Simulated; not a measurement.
# GeCu2Se4Cd, revPBE: a self-consistent calculation at fixed positions

Program: an electronic-structure code (development build), plane waves with its own PAW datasets. The cell is strained, with displaced atoms. It was generated, and needn't be a real material.

## Input

Lengths are in Å, energies in eV and positions fractional. Keys for the starting density, mixing and convergence are left out.

```yaml
crystal:
  lattice:
    - [0.065414, 5.751213, -0.017062]
    - [5.74237, 0.065414, -0.096605]
    - [2.996774, 2.924718, -5.633124]
  atoms:
    - { symbol: Ge, position: [0.479773, 0.4857, 0.989977] }
    - { symbol: Cu, position: [0.204716, 0.778314, 0.508056] }
    - { symbol: Cu, position: [0.732217, 0.208838, 0.557199] }
    - { symbol: Se, position: [0.406925, 0.379621, 0.736324] }
    - { symbol: Se, position: [0.525313, 0.151226, 0.29241] }
    - { symbol: Se, position: [0.894511, 0.859904, 0.743164] }
    - { symbol: Se, position: [0.106259, 0.588915, 0.293526] }
    - { symbol: Cd, position: [0.974778, 0.030191, 0.015271] }
kpoints:
  mp_grid: { grid: [4, 4, 3], shift: [0.0, 0.0, 0.0] }
magnetization:
  spin_polarized: false
scf:
  occupations: { method: fermi_dirac }
  lower_state_search: "off"
hamiltonian:
  pseudopotentials: { kind: paw }
  xc: revpbe
total_charge: -1
basis:
  ecutwfc: 420
```

## Result

- Free energy: -47702.1264 eV per cell, -5962.7658 eV per atom (its zero depends on the PAW datasets)
- Energy extrapolated to zero smearing: -47702.0807 eV per cell
- Valence electrons: 137
- k-points at the start of the run: 26
- Spin: not polarised

Electrons near each atom are the smooth valence density's integral over a sphere (radii in Å: Ge 1.40, Cu 1.40, Se 1.40, Cd 1.40). The spheres may overlap, only waves up to 11 Å⁻¹ are summed, and the values aren't ionic charges.

| Atom | Electrons |
|---|---|
| Ge 1 | 13.18 |
| Cu 2 | 19.03 |
| Cu 3 | 18.76 |
| Se 4 | 15.30 |
| Se 5 | 15.26 |
| Se 6 | 15.48 |
| Se 7 | 15.15 |
| Cd 8 | 18.76 |

Long-wave Fourier components of the smooth valence density, as its integral over the cell times exp(-iG·r), in electrons:

| h k l | d, Å | Re | Im |
|---|---|---|---|
| 0 0 1 | 5.574 | -13.4 | 7.04 |
| 0 1 1 | 5.173 | -1.00 | -2.57 |
| 1 0 1 | 5.121 | -8.74 | 2.99 |
| 1 0 0 | 5.099 | 4.53 | -3.72 |
| 0 1 0 | 5.035 | 7.35 | -6.65 |
| 1 1 1 | 4.109 | -6.31 | 5.00 |
| 1 -1 0 | 4.017 | -1.41 | -11.7 |
| 1 1 2 | 3.352 | 50.1 | -51.3 |
| 1 -1 -1 | 3.289 | 57.0 | -22.9 |
| 1 1 0 | 3.264 | 47.0 | 52.6 |
| 1 -1 1 | 3.229 | 51.9 | 46.3 |
| 0 1 2 | 3.168 | 5.16 | -5.44 |
| 1 0 2 | 3.129 | 20.2 | -1.95 |
| 1 0 -1 | 3.113 | 11.9 | 3.53 |

This state isn't known to be the ground state.
